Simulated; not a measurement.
# Zn2Re4Cl8, a composed functional: a self-consistent calculation at fixed positions

Program: an electronic-structure code (development build), plane waves with its own PAW datasets. The cell is a known structure type with other elements put in, then strained and with its atoms displaced. It was generated, and needn't be a real material.

## Input

Lengths are in Å, energies in eV and positions fractional. Keys for the starting density, mixing and convergence are left out.

```yaml
crystal:
  lattice:
    - [0.085983, 5.299781, 5.332754]
    - [5.342608, 0.096789, 5.321947]
    - [5.398681, 5.345047, 0.040717]
  atoms:
    - { symbol: Zn, position: [0.106033, 0.151073, 0.153018] }
    - { symbol: Zn, position: [0.920883, 0.882882, 0.819537] }
    - { symbol: Re, position: [0.537015, 0.528809, 0.475316] }
    - { symbol: Re, position: [0.980362, 0.57237, 0.480689] }
    - { symbol: Re, position: [0.522452, 0.534917, 0.0188] }
    - { symbol: Re, position: [0.494842, 0.005685, 0.532481] }
    - { symbol: Cl, position: [0.278161, 0.255962, 0.226358] }
    - { symbol: Cl, position: [0.34732, 0.682501, 0.721914] }
    - { symbol: Cl, position: [0.232283, 0.282616, 0.726471] }
    - { symbol: Cl, position: [0.751247, 0.263887, 0.74866] }
    - { symbol: Cl, position: [0.693487, 0.26121, 0.249118] }
    - { symbol: Cl, position: [0.726251, 0.774215, 0.745387] }
    - { symbol: Cl, position: [0.252084, 0.729146, 0.272822] }
    - { symbol: Cl, position: [0.734185, 0.767746, 0.259547] }
kpoints:
  mp_grid: { grid: [3, 3, 3], shift: [0.0, 0.5, 0.5] }
magnetization:
  spin_polarized: false
scf:
  occupations: { method: fermi_dirac }
  lower_state_search: "off"
hamiltonian:
  pseudopotentials: { kind: paw }
  xc: { exchange: { pbe: 0.54, rpw86: 0.46 }, correlation: pbe }
total_charge: -2
basis:
  ecutwfc: 420
```

## Result

- Free energy: -58937.3679 eV per cell, -4209.8120 eV per atom (its zero depends on the PAW datasets)
- Energy extrapolated to zero smearing: -58937.2053 eV per cell
- Valence electrons: 142
- k-points at the start of the run: 14
- Spin: not polarised

Electrons near each atom are the smooth valence density's integral over a sphere (radii in Å: Zn 1.40, Re 1.40, Cl 1.28). The spheres may overlap, only waves up to 11 Å⁻¹ are summed, and the values aren't ionic charges.

| Atom | Electrons |
|---|---|
| Zn 1 | 11.31 |
| Zn 2 | 11.27 |
| Re 3 | 13.82 |
| Re 4 | 13.56 |
| Re 5 | 13.80 |
| Re 6 | 13.60 |
| Cl 7 | 6.31 |
| Cl 8 | 6.54 |
| Cl 9 | 6.27 |
| Cl 10 | 6.30 |
| Cl 11 | 6.55 |
| Cl 12 | 6.51 |
| Cl 13 | 6.46 |
| Cl 14 | 6.40 |

Long-wave Fourier components of the smooth valence density, as its integral over the cell times exp(-iG·r), in electrons:

| h k l | d, Å | Re | Im |
|---|---|---|---|
| 1 1 1 | 6.209 | 10.7 | -5.94 |
| 0 0 1 | 6.146 | -16.9 | -1.53 |
| 1 0 0 | 6.076 | -14.4 | 5.08 |
| 0 1 0 | 6.059 | -13.4 | 8.18 |
| 0 1 1 | 5.326 | -5.28 | -1.71 |
| 1 1 0 | 5.307 | 1.66 | -3.35 |
| 1 0 1 | 5.272 | -1.51 | -1.54 |
| 1 1 2 | 3.798 | -18.3 | -1.45 |
| 1 2 1 | 3.769 | -14.3 | 7.25 |
| 2 1 1 | 3.758 | -19.3 | 5.00 |
| 1 0 -1 | 3.749 | 16.7 | -3.40 |
| 0 1 -1 | 3.722 | 16.0 | -12.9 |
| 1 -1 0 | 3.698 | 21.7 | -0.28 |
| 1 2 2 | 3.239 | -17.8 | 9.43 |

This state isn't known to be the ground state.
